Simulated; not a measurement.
# Ag8Sb6, a composed functional: a self-consistent calculation at fixed positions

Program: an electronic-structure code (development build), plane waves with its own PAW datasets. The cell is a known structure type with other elements put in, at an estimated volume, with no exact symmetry. It was generated, and needn't be a real material.

## Input

Lengths are in Å, energies in eV and positions fractional. Keys for the starting density, mixing and convergence are left out.

```yaml
crystal:
  lattice:
    - [-4.45492874, 4.4026037, 4.51175917]
    - [4.44978971, -4.38249772, 4.48651314]
    - [4.41664403, 4.34421301, -4.49165319]
  atoms:
    - { symbol: Ag, position: [0.160983, 0.15811, 0.166701] }
    - { symbol: Ag, position: [0.869855, 0.503255, 0.013858] }
    - { symbol: Ag, position: [0.495465, 0.988769, 0.3521] }
    - { symbol: Ag, position: [0.012918, 0.85494, 0.499481] }
    - { symbol: Ag, position: [0.343195, 0.503457, 0.010761] }
    - { symbol: Ag, position: [0.638716, 0.646436, 0.678582] }
    - { symbol: Ag, position: [0.016357, 0.3555, 0.511197] }
    - { symbol: Ag, position: [0.507518, 0.002677, 0.870345] }
    - { symbol: Sb, position: [0.218735, 0.596666, 0.36192] }
    - { symbol: Sb, position: [0.344759, 0.22034, 0.58057] }
    - { symbol: Sb, position: [0.759041, 0.884199, 0.125204] }
    - { symbol: Sb, position: [0.102633, 0.748894, 0.842248] }
    - { symbol: Sb, position: [0.642531, 0.368635, 0.267923] }
    - { symbol: Sb, position: [0.867041, 0.111152, 0.737267] }
kpoints:
  mp_grid: { grid: [3, 3, 3], shift: [0.5, 0.0, 0.5] }
magnetization:
  spin_polarized: false
scf:
  occupations: { method: fermi_dirac }
  lower_state_search: "off"
hamiltonian:
  pseudopotentials: { kind: paw }
  xc: { exchange: { slater: 0.61, rpbe: 0.39 }, correlation: vwn5 }
basis:
  ecutwfc: 420
```

## Result

- Free energy: -98791.8435 eV per cell, -7056.5603 eV per atom (its zero depends on the PAW datasets)
- Energy extrapolated to zero smearing: -98791.7162 eV per cell
- Valence electrons: 242
- k-points at the start of the run: 14
- Spin: not polarised

Electrons near each atom are the smooth valence density's integral over a sphere (radii in Å: Ag 1.40, Sb 1.40). The spheres may overlap, only waves up to 11 Å⁻¹ are summed, and the values aren't ionic charges.

| Atom | Electrons |
|---|---|
| Ag 1 | 18.01 |
| Ag 2 | 17.97 |
| Ag 3 | 17.96 |
| Ag 4 | 18.01 |
| Ag 5 | 17.89 |
| Ag 6 | 17.96 |
| Ag 7 | 18.03 |
| Ag 8 | 17.96 |
| Sb 9 | 13.02 |
| Sb 10 | 13.02 |
| Sb 11 | 12.99 |
| Sb 12 | 12.97 |
| Sb 13 | 12.95 |
| Sb 14 | 12.96 |

Long-wave Fourier components of the smooth valence density, as its integral over the cell times exp(-iG·r), in electrons:

| h k l | d, Å | Re | Im |
|---|---|---|---|
| 1 0 -1 | 6.319 | 0.59 | 6.19 |
| 0 1 0 | 6.312 | 1.37 | -0.66 |
| 1 0 0 | 6.286 | 7.13 | -4.58 |
| 0 1 -1 | 6.258 | 4.88 | 3.74 |
| 1 -1 0 | 6.254 | -2.35 | 2.55 |
| 0 0 1 | 6.200 | -3.36 | -4.03 |
| 1 1 -1 | 4.499 | -4.48 | -2.32 |
| 1 -1 -1 | 4.433 | -1.22 | 1.73 |
| 1 -1 1 | 4.373 | -3.51 | 6.15 |
| 2 0 -1 | 3.659 | -18.0 | 1.15 |
| 1 1 0 | 3.646 | -24.8 | 4.73 |
| 0 2 -1 | 3.645 | 12.7 | 1.22 |
| 1 1 -2 | 3.637 | 8.13 | 7.64 |
| 2 -1 -1 | 3.635 | 19.4 | 5.87 |

This state isn't known to be the ground state.
